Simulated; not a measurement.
# SnTl2As2S6, PBE: a self-consistent calculation at fixed positions

Program: an electronic-structure code (development build), plane waves with its own PAW datasets. The cell is disordered. It was generated, and needn't be a real material.

## Input

Lengths are in Å, energies in eV and positions fractional. Keys for the starting density, mixing and convergence are left out.

```yaml
crystal:
  lattice:
    - [6.785624, -1.474132, -1.320734]
    - [0.026035, 7.217556, 1.28192]
    - [0.096568, 1.027904, 6.635668]
  atoms:
    - { symbol: Sn, position: [0.293491, 0.606506, 0.639019] }
    - { symbol: Tl, position: [0.582422, 0.006724, 0.357791] }
    - { symbol: Tl, position: [0.871383, 0.289855, 0.982219] }
    - { symbol: As, position: [0.891361, 0.62429, 0.216773] }
    - { symbol: As, position: [0.122755, 0.874849, 0.840793] }
    - { symbol: S, position: [0.003012, 0.252807, 0.514521] }
    - { symbol: S, position: [0.696995, 0.900486, 0.851721] }
    - { symbol: S, position: [0.786477, 0.654131, 0.610418] }
    - { symbol: S, position: [0.319184, 0.285941, 0.061647] }
    - { symbol: S, position: [0.10731, 0.969713, 0.364937] }
    - { symbol: S, position: [0.381762, 0.636406, 0.188889] }
kpoints:
  mp_grid: { grid: [3, 3, 3], shift: [0.5, 0.0, 0.5] }
magnetization:
  spin_polarized: false
scf:
  occupations: { method: fermi_dirac }
  lower_state_search: "off"
hamiltonian:
  pseudopotentials: { kind: paw }
  xc: pbe
basis:
  ecutwfc: 420
```

## Result

- Free energy: -44031.5930 eV per cell, -4002.8721 eV per atom (its zero depends on the PAW datasets)
- Energy extrapolated to zero smearing: -44031.4408 eV per cell
- Valence electrons: 106
- k-points at the start of the run: 14
- Spin: not polarised

Electrons near each atom are the smooth valence density's integral over a sphere (radii in Å: Sn 1.40, Tl 1.40, As 1.40, S 1.32). The spheres may overlap, only waves up to 11 Å⁻¹ are summed, and the values aren't ionic charges.

| Atom | Electrons |
|---|---|
| Sn 1 | 11.87 |
| Tl 2 | 11.14 |
| Tl 3 | 11.13 |
| As 4 | 13.41 |
| As 5 | 13.39 |
| S 6 | 4.97 |
| S 7 | 4.94 |
| S 8 | 4.95 |
| S 9 | 4.95 |
| S 10 | 4.91 |
| S 11 | 4.90 |

Long-wave Fourier components of the smooth valence density, as the integral over the cell of the density times exp(-iG·r), in electrons:

| h k l | d, Å | Re | Im |
|---|---|---|---|
| 0 1 0 | 6.820 | 0.48 | 17.3 |
| 1 0 0 | 6.806 | 17.6 | -0.53 |
| 0 0 1 | 6.294 | 3.72 | -2.61 |
| 0 1 1 | 5.485 | -6.50 | -5.01 |
| 1 -1 0 | 5.328 | -11.8 | 0.50 |
| 1 0 -1 | 4.975 | -3.97 | -0.34 |
| 1 -1 -1 | 4.967 | 6.85 | -13.6 |
| 1 1 0 | 4.430 | 2.56 | 1.43 |
| 1 0 1 | 4.332 | 22.9 | 7.73 |
| 0 1 -1 | 4.074 | 3.97 | -9.03 |
| 1 1 1 | 3.803 | 5.11 | 19.0 |
| 1 -1 1 | 3.526 | -5.74 | -6.40 |
| 1 1 -1 | 3.465 | 5.34 | -27.2 |
| 1 -2 -1 | 3.457 | -18.4 | -11.6 |

This state isn't known to be the ground state.
